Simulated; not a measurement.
# AsSi, PBEsol: a self-consistent calculation at fixed positions

Program: an electronic-structure code (development build), plane waves with its own PAW datasets. The cell is a known structure type with other elements put in, then strained and with its atoms displaced. It was generated, and needn't be a real material.

## Input

Lengths are in Å, energies in eV and positions fractional. Keys for the starting density, mixing and convergence are left out.

```yaml
crystal:
  lattice:
    - [0.011552, 2.654502, 2.664552]
    - [2.65182, 0.011462, 2.664641]
    - [2.657127, 2.659898, 0.006155]
  atoms:
    - { symbol: As, position: [0.174693, 0.168565, 0.3091] }
    - { symbol: Si, position: [0.109522, 0.927466, 0.010127] }
kpoints:
  mp_grid: { grid: [6, 6, 6], shift: [0.0, 0.0, 0.0] }
magnetization:
  spin_polarized: false
scf:
  occupations: { method: gaussian, width: 0.0168 }
  lower_state_search: "off"
hamiltonian:
  pseudopotentials: { kind: paw }
  xc: pbesol
basis:
  ecutwfc: 420
```

## Result

- Free energy: -5431.8324 eV per cell, -2715.9162 eV per atom (its zero depends on the PAW datasets)
- Energy extrapolated to zero smearing: -5431.8323 eV per cell
- Valence electrons: 19
- k-points at the start of the run: 112
- Spin: not polarised

Electrons near each atom are the smooth valence density's integral over a sphere (radii in Å: As 1.40, Si 1.40). The spheres may overlap, only waves up to 11 Å⁻¹ are summed, and the values aren't ionic charges.

| Atom | Electrons |
|---|---|
| As 1 | 14.71 |
| Si 2 | 4.08 |

Long-wave Fourier components of the smooth valence density, as its integral over the cell times exp(-iG·r), in electrons:

| h k l | d, Å | Re | Im |
|---|---|---|---|
| 1 1 1 | 3.076 | -4.87 | 7.98 |
| 0 0 1 | 3.066 | -2.58 | -9.63 |
| 0 1 0 | 3.058 | 6.03 | -8.42 |
| 1 0 0 | 3.058 | 5.49 | -9.75 |
| 1 1 0 | 2.662 | -4.42 | -7.91 |
| 1 0 1 | 2.651 | -8.70 | -1.44 |
| 0 1 1 | 2.649 | -8.49 | -1.09 |
| 2 1 1 | 1.881 | 3.11 | 5.94 |
| 1 1 2 | 1.880 | 6.31 | 1.63 |
| 1 2 1 | 1.880 | 2.76 | 5.97 |
| 0 1 -1 | 1.876 | 4.20 | 5.14 |
| 1 0 -1 | 1.875 | 4.45 | 5.00 |
| 1 -1 0 | 1.868 | 6.67 | -0.27 |
| 2 2 1 | 1.607 | 5.38 | 0.24 |

This state isn't known to be the ground state.
